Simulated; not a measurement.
# WFeBa2O6, r2SCAN: a self-consistent calculation at fixed positions

Program: an electronic-structure code (development build), plane waves with its own PAW datasets. The cell is disordered. It was generated, and needn't be a real material.

## Input

Lengths are in Å, energies in eV and positions fractional. Keys for the starting density, mixing and convergence are left out.

```yaml
crystal:
  lattice:
    - [4.47002, -0.030136, -1.485074]
    - [-0.086348, 5.476136, 0.01768]
    - [0.671668, -0.021835, 6.009219]
  atoms:
    - { symbol: W, position: [0.738557, 0.200358, 0.048278] }
    - { symbol: Fe, position: [0.8892, 0.705824, 0.273931] }
    - { symbol: Ba, position: [0.344213, 0.31672, 0.40276] }
    - { symbol: Ba, position: [0.193168, 0.604707, 0.872507] }
    - { symbol: O, position: [0.448818, 0.774661, 0.272437] }
    - { symbol: O, position: [0.258527, 0.129558, 0.867802] }
    - { symbol: O, position: [0.161128, 0.99497, 0.095336] }
    - { symbol: O, position: [0.84151, 0.05813, 0.485853] }
    - { symbol: O, position: [0.715487, 0.799748, 0.934338] }
    - { symbol: O, position: [0.827079, 0.259094, 0.695827] }
kpoints:
  mp_grid: { grid: [4, 4, 3], shift: [0.5, 0.0, 0.0] }
magnetization:
  spin_polarized: false
scf:
  occupations: { method: fermi_dirac }
  lower_state_search: "off"
hamiltonian:
  pseudopotentials: { kind: paw }
  xc: r2scan
basis:
  ecutwfc: 500
```

## Result

- Free energy: -30210.0881 eV per cell, -3021.0088 eV per atom (its zero depends on the PAW datasets)
- Energy extrapolated to zero smearing: -30209.9658 eV per cell
- Valence electrons: 86
- k-points at the start of the run: 24
- Spin: not polarised

Electrons near each atom are the smooth valence density's integral over a sphere (radii in Å: W 1.40, Fe 1.40, Ba 1.40, O 0.95). The spheres may overlap, only waves up to 11 Å⁻¹ are summed, and the values aren't ionic charges.

| Atom | Electrons |
|---|---|
| W 1 | 11.94 |
| Fe 2 | 15.29 |
| Ba 3 | 7.48 |
| Ba 4 | 7.50 |
| O 5 | 5.51 |
| O 6 | 5.49 |
| O 7 | 5.52 |
| O 8 | 5.44 |
| O 9 | 5.56 |
| O 10 | 5.52 |

Long-wave Fourier components of the smooth valence density, as its integral over the cell times exp(-iG·r), in electrons:

| h k l | d, Å | Re | Im |
|---|---|---|---|
| 0 0 1 | 5.914 | 13.2 | -14.2 |
| 0 1 0 | 5.475 | 7.88 | 0.55 |
| 1 0 0 | 4.606 | 10.0 | 11.3 |
| 1 0 -1 | 4.067 | -6.11 | 1.95 |
| 0 1 -1 | 4.032 | -9.89 | 0.93 |
| 0 1 1 | 4.004 | 20.3 | 0.81 |
| 1 -1 0 | 3.566 | 1.59 | -1.62 |
| 1 1 0 | 3.485 | -0.65 | 6.62 |
| 1 0 1 | 3.315 | 4.57 | -2.92 |
| 1 -1 -1 | 3.290 | 4.90 | 2.71 |
| 1 1 -1 | 3.241 | -3.14 | -10.5 |
| 0 0 2 | 2.957 | -3.29 | 8.73 |
| 1 -1 1 | 2.862 | -12.8 | -9.11 |
| 1 1 1 | 2.810 | 4.42 | 1.66 |

This state isn't known to be the ground state.
